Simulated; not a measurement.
# SrO, r2SCAN: a self-consistent calculation at fixed positions

Program: an electronic-structure code (development build), plane waves with its own PAW datasets. The cell matches entry 7101266 of the Crystallography Open Database, at 1.032 times its volume per atom.

## Input

Lengths are in Å, energies in eV and positions fractional. Keys for the starting density, mixing and convergence are left out.

```yaml
crystal:
  lattice:
    - [0.0, 2.59342, 2.59342]
    - [2.59342, 0.0, 2.59342]
    - [2.59342, 2.59342, 0.0]
  atoms:
    - { symbol: Sr, position: [0.0, 0.0, 0.0] }
    - { symbol: O, position: [0.5, 0.5, 0.5] }
kpoints:
  mp_grid: { grid: [6, 6, 6], shift: [0.0, 0.0, 0.0] }
magnetization:
  spin_polarized: false
scf:
  occupations: { method: fermi_dirac, width: 0.1069 }
  lower_state_search: "off"
hamiltonian:
  pseudopotentials: { kind: paw }
  xc: r2scan
basis:
  ecutwfc: 500
```

## Result

- Free energy: -4127.0528 eV per cell, -2063.5264 eV per atom (its zero depends on the PAW datasets)
- Energy extrapolated to zero smearing: -4127.0528 eV per cell
- Valence electrons: 16
- k-points at the start of the run: 16
- Spin: not polarised

Electrons near each atom are the smooth valence density's integral over a sphere (radii in Å: Sr 1.40, O 0.95). The spheres may overlap, only waves up to 11 Å⁻¹ are summed, and the values aren't ionic charges.

| Atom | Electrons |
|---|---|
| Sr 1 | 8.12 |
| O 2 | 5.65 |

Long-wave Fourier components of the smooth valence density, as its integral over the cell times exp(-iG·r), in electrons:

| h k l | d, Å | Re | Im |
|---|---|---|---|
| 0 0 1 | 2.995 | 0.04 | 0.00 |
| 0 1 0 | 2.995 | 0.04 | 0.00 |
| 1 0 0 | 2.995 | 0.04 | 0.00 |
| 1 1 1 | 2.995 | 0.04 | 0.00 |
| 0 1 1 | 2.593 | 8.02 | 0.00 |
| 1 0 1 | 2.593 | 8.02 | 0.00 |
| 1 1 0 | 2.593 | 8.02 | 0.00 |
| 0 1 -1 | 1.834 | 4.39 | 0.00 |
| 1 0 -1 | 1.834 | 4.39 | 0.00 |
| 1 1 2 | 1.834 | 4.39 | 0.00 |
| 1 2 1 | 1.834 | 4.39 | 0.00 |
| 1 -1 0 | 1.834 | 4.39 | 0.00 |
| 2 1 1 | 1.834 | 4.39 | 0.00 |
| 0 1 2 | 1.564 | -0.92 | 0.00 |

This state isn't known to be the ground state.
